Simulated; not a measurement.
# Pb2O2Yb6, PBE: a self-consistent calculation at fixed positions

Program: an electronic-structure code (development build), plane waves with its own PAW datasets. The cell matches entry 1535983 of the Crystallography Open Database, at 0.983 times its volume per atom.

## Input

Lengths are in Å, energies in eV and positions fractional. Keys for the starting density, mixing and convergence are left out.

```yaml
crystal:
  lattice:
    - [4.83140977, 0.0, 4.83140977]
    - [0.0, 4.83140977, 0.0]
    - [4.83140977, 0.0, -4.83140977]
  atoms:
    - { symbol: Pb, position: [0.0, 0.0, 0.0] }
    - { symbol: Pb, position: [0.5, 0.0, 0.5] }
    - { symbol: O, position: [0.0, 0.5, 0.5] }
    - { symbol: O, position: [0.5, 0.5, 0.0] }
    - { symbol: Yb, position: [0.25, 0.5, 0.75], spin: 1.0 }
    - { symbol: Yb, position: [0.75, 0.5, 0.25], spin: 1.0 }
    - { symbol: Yb, position: [0.0, 0.0, 0.5], spin: 1.0 }
    - { symbol: Yb, position: [0.5, 0.0, 0.0], spin: 1.0 }
    - { symbol: Yb, position: [0.25, 0.5, 0.25], spin: 1.0 }
    - { symbol: Yb, position: [0.75, 0.5, 0.75], spin: 1.0 }
kpoints:
  mp_grid: { grid: [3, 4, 3], shift: [0.5, 0.0, 0.5] }
magnetization:
  spin_polarized: true
scf:
  occupations: { method: gaussian, width: 0.0259 }
hamiltonian:
  pseudopotentials: { kind: paw }
  xc: pbe
basis:
  ecutwfc: 420
```

## Result

- Free energy: -107727.3741 eV per cell, -10772.7374 eV per atom (its zero depends on the PAW datasets)
- Energy extrapolated to zero smearing: -107727.3724 eV per cell
- Valence electrons: 184
- k-points at the start of the run: 9
- Spin: collinear, with every site's spin moment under 0.01 μB

Electrons near each atom are the smooth valence density's integral over a sphere (radii in Å: Pb 1.40, O 0.95, Yb 1.40). The spheres may overlap, only waves up to 11 Å⁻¹ are summed, and the values aren't ionic charges.

| Atom | Electrons |
|---|---|
| Pb 1 | 12.17 |
| Pb 2 | 12.17 |
| O 3 | 5.66 |
| O 4 | 5.66 |
| Yb 5 | 22.13 |
| Yb 6 | 22.13 |
| Yb 7 | 22.13 |
| Yb 8 | 22.13 |
| Yb 9 | 22.13 |
| Yb 10 | 22.13 |

Long-wave Fourier components of the smooth valence density, as its integral over the cell times exp(-iG·r), in electrons:

| h k l | d, Å | Re | Im |
|---|---|---|---|
| 0 1 0 | 4.831 | -29.5 | 0.00 |
| 1 0 1 | 4.831 | -29.5 | 0.00 |
| 1 0 -1 | 4.831 | -29.5 | 0.00 |
| 0 0 2 | 3.416 | -8.63 | 0.00 |
| 1 1 1 | 3.416 | -8.63 | 0.00 |
| 1 1 -1 | 3.416 | -8.63 | 0.00 |
| 1 -1 1 | 3.416 | -8.63 | 0.00 |
| 1 -1 -1 | 3.416 | -8.63 | 0.00 |
| 2 0 0 | 3.416 | -8.63 | 0.00 |
| 0 1 2 | 2.789 | 99.7 | 0.00 |
| 0 1 -2 | 2.789 | 99.7 | 0.00 |
| 2 1 0 | 2.789 | 99.7 | 0.00 |
| 2 -1 0 | 2.789 | 99.7 | 0.00 |
| 0 2 0 | 2.416 | 104 | 0.00 |

This state isn't known to be the ground state.
